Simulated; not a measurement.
# BaYb2O3, a composed functional: a self-consistent calculation at fixed positions

Program: an electronic-structure code (development build), plane waves with its own PAW datasets. The system is an isolated atom, molecule or cluster in a periodic box.

## Input

Lengths are in Å, energies in eV and positions fractional. Keys for the starting density, mixing and convergence are left out.

```yaml
crystal:
  lattice:
    - [16.09709, 0.0, 0.0]
    - [0.0, 16.09709, 0.0]
    - [0.0, 0.0, 16.09709]
  atoms:
    - { symbol: Ba, position: [0.5, 0.5, 0.5] }
    - { symbol: Yb, position: [0.368639056, 0.631360944, 0.62579025], spin: 1 }
    - { symbol: O, position: [0.368639056, 0.631360944, 0.5] }
    - { symbol: O, position: [0.368639056, 0.5, 0.641742477] }
    - { symbol: O, position: [0.5, 0.631360944, 0.641742477] }
    - { symbol: Yb, position: [0.368639056, 0.631360944, 0.37420975], spin: 1 }
kpoints:
  mp_grid: { grid: [1, 1, 1], shift: [0.0, 0.0, 0.0] }
magnetization:
  spin_polarized: true
scf:
  occupations: { method: fermi_dirac }
hamiltonian:
  pseudopotentials: { kind: paw }
  xc:
    exchange: { pbe: { weight: 1.0, kappa: 0.934, mu: 0.2228 } }
    correlation: lyp
basis:
  ecutwfc: 420
```

## Result

- Free energy: -35241.4223 eV per cell, -5873.5704 eV per atom (its zero depends on the PAW datasets)
- Energy extrapolated to zero smearing: -35241.2653 eV per cell
- Valence electrons: 76
- k-points at the start of the run: 1
- Spin: collinear
- Total spin moment of the cell: about 1.8 μB

Electrons near each atom are the smooth valence density's integral over a sphere (radii in Å: Ba 1.40, Yb 1.40, O 0.95). The spheres may overlap, only waves up to 11 Å⁻¹ are summed, and the values aren't ionic charges. The spin moments are the program's own, from other spheres that don't overlap.

| Atom | Electrons | Spin moment, μB |
|---|---|---|
| Ba 1 | 7.26 | -0.01 |
| Yb 2 | 22.34 | 0.61 |
| O 3 | 5.71 | 0.03 |
| O 4 | 5.43 | 0.42 |
| O 5 | 5.43 | 0.42 |
| Yb 6 | 22.15 | 0.19 |

Long-wave Fourier components of the smooth valence density, as its integral over the cell times exp(-iG·r), in electrons:

| h k l | d, Å | Re | Im |
|---|---|---|---|
| 0 0 1 | 16.097 | -56.0 | 9.70 |
| 0 1 0 | 16.097 | -55.6 | 43.5 |
| 1 0 0 | 16.097 | -55.6 | -43.5 |
| 0 1 1 | 11.382 | 37.9 | -39.3 |
| 0 1 -1 | 11.382 | 44.7 | -23.1 |
| 1 0 1 | 11.382 | 44.7 | 23.1 |
| 1 0 -1 | 11.382 | 37.9 | 39.3 |
| 1 1 0 | 11.382 | 69.0 | 0.00 |
| 1 -1 0 | 11.382 | 13.4 | 61.3 |
| 1 1 1 | 9.294 | -51.3 | 6.27 |
| 1 1 -1 | 9.294 | -51.3 | -6.27 |
| 1 -1 1 | 9.294 | -17.6 | -37.0 |
| 1 -1 -1 | 9.294 | -3.69 | -50.4 |
| 0 0 2 | 8.049 | 10.9 | -11.8 |

This state isn't known to be the ground state.
